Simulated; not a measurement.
# Ba4O12Ti4, PBE +U: a self-consistent calculation at fixed positions

Program: an electronic-structure code (development build), plane waves with its own PAW datasets. The cell is a known structure type with other elements put in, at an estimated volume. It was generated, and needn't be a real material.

## Input

Lengths are in Å, energies in eV and positions fractional. Keys for the starting density, mixing and convergence are left out.

```yaml
crystal:
  lattice:
    - [2.90004479, 5.02302592, 0.0]
    - [-2.90004479, 5.02302592, 4.95237576]
    - [5.80008957, 0.0, 4.95237576]
  atoms:
    - { symbol: Ba, position: [0.375, 0.2917, 0.9583] }
    - { symbol: Ba, position: [0.875, 0.7917, 0.4583] }
    - { symbol: Ba, position: [0.12495, 0.20835, 0.54165] }
    - { symbol: Ba, position: [0.62495, 0.70835, 0.04165] }
    - { symbol: O, position: [0.1375, 0.7125, 0.0125] }
    - { symbol: O, position: [0.6375, 0.2125, 0.5125] }
    - { symbol: O, position: [0.1125, 0.0375, 0.1875] }
    - { symbol: O, position: [0.6125, 0.5375, 0.6875] }
    - { symbol: O, position: [0.3625, 0.9375, 0.7875] }
    - { symbol: O, position: [0.8625, 0.4375, 0.2875] }
    - { symbol: O, position: [0.3875, 0.7625, 0.4625] }
    - { symbol: O, position: [0.8875, 0.2625, 0.9625] }
    - { symbol: O, position: [0.4125, 0.4375, 0.2875] }
    - { symbol: O, position: [0.9125, 0.9375, 0.7875] }
    - { symbol: O, position: [0.1625, 0.5375, 0.6875] }
    - { symbol: O, position: [0.6625, 0.0375, 0.1875] }
    - { symbol: Ti, position: [0.48625, 0.51375, 0.51375] }
    - { symbol: Ti, position: [0.98625, 0.01375, 0.01375] }
    - { symbol: Ti, position: [0.23625, 0.76375, 0.76375] }
    - { symbol: Ti, position: [0.73625, 0.26375, 0.26375] }
kpoints:
  mp_grid: { grid: [4, 3, 3], shift: [0.0, 0.0, 0.0] }
magnetization:
  spin_polarized: false
scf:
  occupations: { method: fermi_dirac, width: 0.133 }
hamiltonian:
  pseudopotentials: { kind: paw }
  xc: pbe
  hubbard:
    projectors: all-electron-ortho-atomic
    sites: [{ species: Ti, l: d, u: 3.8, j: 0.58 }]
basis:
  ecutwfc: 420
```

## Result

- Free energy: -40623.0624 eV per cell, -2031.1531 eV per atom (its zero depends on the PAW datasets)
- Energy extrapolated to zero smearing: -40623.0624 eV per cell
- Valence electrons: 160
- k-points at the start of the run: 19
- Spin: not polarised

Electrons near each atom are the smooth valence density's integral over a sphere (radii in Å: Ba 1.40, O 0.95, Ti 1.40). The spheres may overlap, only waves up to 11 Å⁻¹ are summed, and the values aren't ionic charges.

| Atom | Electrons |
|---|---|
| Ba 1 | 7.34 |
| Ba 2 | 7.34 |
| Ba 3 | 7.34 |
| Ba 4 | 7.34 |
| O 5 | 5.75 |
| O 6 | 5.75 |
| O 7 | 5.75 |
| O 8 | 5.75 |
| O 9 | 5.75 |
| O 10 | 5.75 |
| O 11 | 5.75 |
| O 12 | 5.75 |
| O 13 | 5.75 |
| O 14 | 5.75 |
| O 15 | 5.75 |
| O 16 | 5.75 |
| Ti 17 | 12.76 |
| Ti 18 | 12.76 |
| Ti 19 | 12.76 |
| Ti 20 | 12.76 |

Eigenvalues of the Hubbard occupation matrices (for one spin):

- Ti 17 3d: 0.18 0.18 0.23 0.31 0.31
- Ti 18 3d: 0.18 0.18 0.23 0.31 0.31
- Ti 19 3d: 0.18 0.18 0.23 0.31 0.31
- Ti 20 3d: 0.18 0.18 0.23 0.31 0.31

Long-wave Fourier components of the smooth valence density, as its integral over the cell times exp(-iG·r), in electrons:

| h k l | d, Å | Re | Im |
|---|---|---|---|
| 1 1 0 | 5.023 | 44.6 | 0.00 |
| 1 0 1 | 5.023 | 44.6 | 0.00 |
| 0 1 -1 | 5.023 | 44.6 | 0.00 |
| 1 0 -1 | 3.527 | -2.26 | -2.09 |
| 1 2 1 | 3.527 | 2.26 | -2.09 |
| 1 -1 0 | 3.527 | 2.26 | 2.10 |
| 0 2 0 | 3.527 | -2.26 | 2.10 |
| 1 1 2 | 3.527 | -2.26 | 2.09 |
| 0 0 2 | 3.527 | 2.26 | -2.09 |
| 2 1 1 | 2.900 | 24.9 | 0.00 |
| 1 2 -1 | 2.900 | 24.9 | 0.00 |
| 1 -1 2 | 2.900 | 24.9 | 0.01 |
| 2 2 0 | 2.511 | -2.46 | 0.00 |
| 2 0 2 | 2.511 | -2.46 | 0.00 |

This state isn't known to be the ground state.
